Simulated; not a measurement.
# Nb2O6Nd2, r2SCAN +U: a self-consistent calculation at fixed positions

Program: an electronic-structure code (development build), plane waves with its own PAW datasets. The cell is a known structure type with other elements put in, at an estimated volume. It was generated, and needn't be a real material.

## Input

Lengths are in Å, energies in eV and positions fractional. Keys for the starting density, mixing and convergence are left out.

```yaml
crystal:
  lattice:
    - [2.88330253, 4.994019, 0.0]
    - [-2.88330253, 4.994019, 0.0]
    - [0.0, -3.32934533, 5.1750893]
  atoms:
    - { symbol: Nb, position: [4.0e-05, 4.0e-05, 0.00012] }
    - { symbol: Nb, position: [0.50004, 0.50004, 0.50012] }
    - { symbol: O, position: [0.1119, 0.35882, 0.1917] }
    - { symbol: O, position: [0.72098, 0.1119, 0.1917] }
    - { symbol: O, position: [0.35882, 0.72098, 0.1917] }
    - { symbol: O, position: [0.22098, 0.85882, 0.6917] }
    - { symbol: O, position: [0.85882, 0.6119, 0.6917] }
    - { symbol: O, position: [0.6119, 0.22098, 0.6917] }
    - { symbol: Nd, position: [0.2804, 0.2804, 0.8412] }
    - { symbol: Nd, position: [0.7804, 0.7804, 0.3412] }
kpoints:
  mp_grid: { grid: [4, 4, 4], shift: [0.0, 0.0, 0.5] }
magnetization:
  spin_polarized: true
scf:
  occupations: { method: fermi_dirac }
hamiltonian:
  pseudopotentials: { kind: paw }
  xc: r2scan
  hubbard:
    projectors: all-electron-ortho-atomic
    sites: [{ species: Nd, l: f, u_eff: 3.73 }]
basis:
  ecutwfc: 500
```

## Result

- Free energy: -27241.6906 eV per cell, -2724.1691 eV per atom (its zero depends on the PAW datasets)
- Energy extrapolated to zero smearing: -27241.6322 eV per cell
- Valence electrons: 90
- k-points at the start of the run: 10
- Spin: collinear
- Total spin moment of the cell: about 10.0 μB

Electrons near each atom are the smooth valence density's integral over a sphere (radii in Å: Nb 1.40, O 0.95, Nd 1.40). The spheres may overlap, only waves up to 11 Å⁻¹ are summed, and the values aren't ionic charges. The spin moments are the program's own, from other spheres that don't overlap.

| Atom | Electrons | Spin moment, μB |
|---|---|---|
| Nb 1 | 11.30 | 0.92 |
| Nb 2 | 11.30 | 0.92 |
| O 3 | 5.72 | 0.00 |
| O 4 | 5.72 | 0.00 |
| O 5 | 5.72 | 0.00 |
| O 6 | 5.72 | 0.00 |
| O 7 | 5.72 | 0.00 |
| O 8 | 5.72 | 0.00 |
| Nd 9 | 11.54 | 2.97 |
| Nd 10 | 11.54 | 2.97 |

Long-wave Fourier components of the smooth valence density, as its integral over the cell times exp(-iG·r), in electrons:

| h k l | d, Å | Re | Im |
|---|---|---|---|
| 0 1 -1 | 4.200 | 5.18 | -8.95 |
| 1 0 -1 | 4.200 | 5.18 | -8.95 |
| 1 1 0 | 4.200 | 5.18 | 8.95 |
| 0 1 1 | 3.065 | 19.6 | -10.4 |
| 1 0 1 | 3.065 | 19.6 | -10.4 |
| 1 1 -2 | 3.065 | 19.6 | 10.4 |
| 1 2 -1 | 2.883 | 12.9 | 0.00 |
| 1 -1 0 | 2.883 | 12.9 | 0.00 |
| 2 1 -1 | 2.883 | 12.9 | 0.00 |
| 0 0 2 | 2.587 | -11.2 | -6.60 |
| 1 2 0 | 2.519 | 17.8 | 6.86 |
| 1 2 -2 | 2.519 | -17.8 | 6.86 |
| 1 -1 1 | 2.519 | 17.8 | 6.86 |
| 1 -1 -1 | 2.519 | -17.8 | 6.86 |

This state isn't known to be the ground state. An open f shell has many self-consistent states, and a run often ends in a higher one.
